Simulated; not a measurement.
# Li8Zn4Si4, PBE: a self-consistent calculation at fixed positions

Program: an electronic-structure code (development build), plane waves with its own PAW datasets. The cell is a slab in vacuum. It was generated, and needn't be a real material.

## Input

Lengths are in Å, energies in eV and positions fractional. Keys for the starting density, mixing and convergence are left out.

```yaml
crystal:
  lattice:
    - [16.326791, 0.0, 0.0]
    - [1.610536, -6.898491, 0.0]
    - [0.0, 0.0, 12.500083]
  atoms:
    - { symbol: Li, position: [0.034418, 0.480873, 0.059346] }
    - { symbol: Li, position: [0.953943, 0.189391, 0.043699] }
    - { symbol: Zn, position: [0.375383, 0.639674, 0.115581] }
    - { symbol: Zn, position: [0.599438, 0.533247, 0.15291] }
    - { symbol: Li, position: [0.526852, 0.23866, 0.141205] }
    - { symbol: Li, position: [0.442679, 0.936911, 0.130375] }
    - { symbol: Zn, position: [0.125455, 0.766637, 0.073076] }
    - { symbol: Zn, position: [0.861166, 0.906007, 0.033086] }
    - { symbol: Si, position: [0.872032, 0.567742, 0.031509] }
    - { symbol: Si, position: [0.117601, 0.110227, 0.074772] }
    - { symbol: Li, position: [0.707777, 0.641044, 0.006048] }
    - { symbol: Li, position: [0.28185, 0.02328, 0.102026] }
    - { symbol: Li, position: [0.199006, 0.394324, 0.090848] }
    - { symbol: Li, position: [0.7904, 0.275893, 0.018989] }
    - { symbol: Si, position: [0.361294, 0.318045, 0.113643] }
    - { symbol: Si, position: [0.611619, 0.855753, 0.155886] }
kpoints:
  mp_grid: { grid: [2, 3, 1], shift: [0.0, 0.5, 0.0] }
magnetization:
  spin_polarized: false
scf:
  occupations: { method: fermi_dirac }
  lower_state_search: "off"
hamiltonian:
  pseudopotentials: { kind: paw }
  xc: pbe
basis:
  ecutwfc: 420
```

## Result

- Free energy: -17446.6604 eV per cell, -1090.4163 eV per atom (its zero depends on the PAW datasets)
- Energy extrapolated to zero smearing: -17446.3788 eV per cell
- Valence electrons: 88
- k-points at the start of the run: 4
- Spin: not polarised

Electrons near each atom are the smooth valence density's integral over a sphere (radii in Å: Li 1.40, Zn 1.40, Si 1.40). The spheres may overlap, only waves up to 11 Å⁻¹ are summed, and the values aren't ionic charges.

| Atom | Electrons |
|---|---|
| Li 1 | 2.61 |
| Li 2 | 2.60 |
| Zn 3 | 11.07 |
| Zn 4 | 11.07 |
| Li 5 | 2.55 |
| Li 6 | 2.61 |
| Zn 7 | 11.03 |
| Zn 8 | 11.07 |
| Si 9 | 3.03 |
| Si 10 | 3.01 |
| Li 11 | 2.54 |
| Li 12 | 2.59 |
| Li 13 | 2.66 |
| Li 14 | 2.51 |
| Si 15 | 3.03 |
| Si 16 | 2.94 |

Long-wave Fourier components of the smooth valence density, as the integral over the cell of the density times exp(-iG·r), in electrons:

| h k l | d, Å | Re | Im |
|---|---|---|---|
| 1 0 0 | 15.899 | -1.56 | -1.42 |
| 0 0 1 | 12.500 | 68.8 | -42.8 |
| 1 0 1 | 9.827 | 1.46 | 11.5 |
| 1 0 -1 | 9.827 | 11.5 | -12.8 |
| 2 0 0 | 7.950 | 1.81 | 1.16 |
| 1 1 0 | 6.930 | 16.1 | 1.40 |
| 0 1 0 | 6.899 | -7.88 | 20.0 |
| 2 0 1 | 6.708 | -5.59 | -0.01 |
| 2 0 -1 | 6.708 | 4.11 | 8.84 |
| 0 0 2 | 6.250 | 28.1 | -57.2 |
| 1 1 1 | 6.061 | 9.23 | -6.13 |
| 1 1 -1 | 6.061 | 15.3 | 14.5 |
| 0 1 1 | 6.040 | 6.37 | 24.4 |
| 0 1 -1 | 6.040 | -13.0 | 8.00 |

This state isn't known to be the ground state.
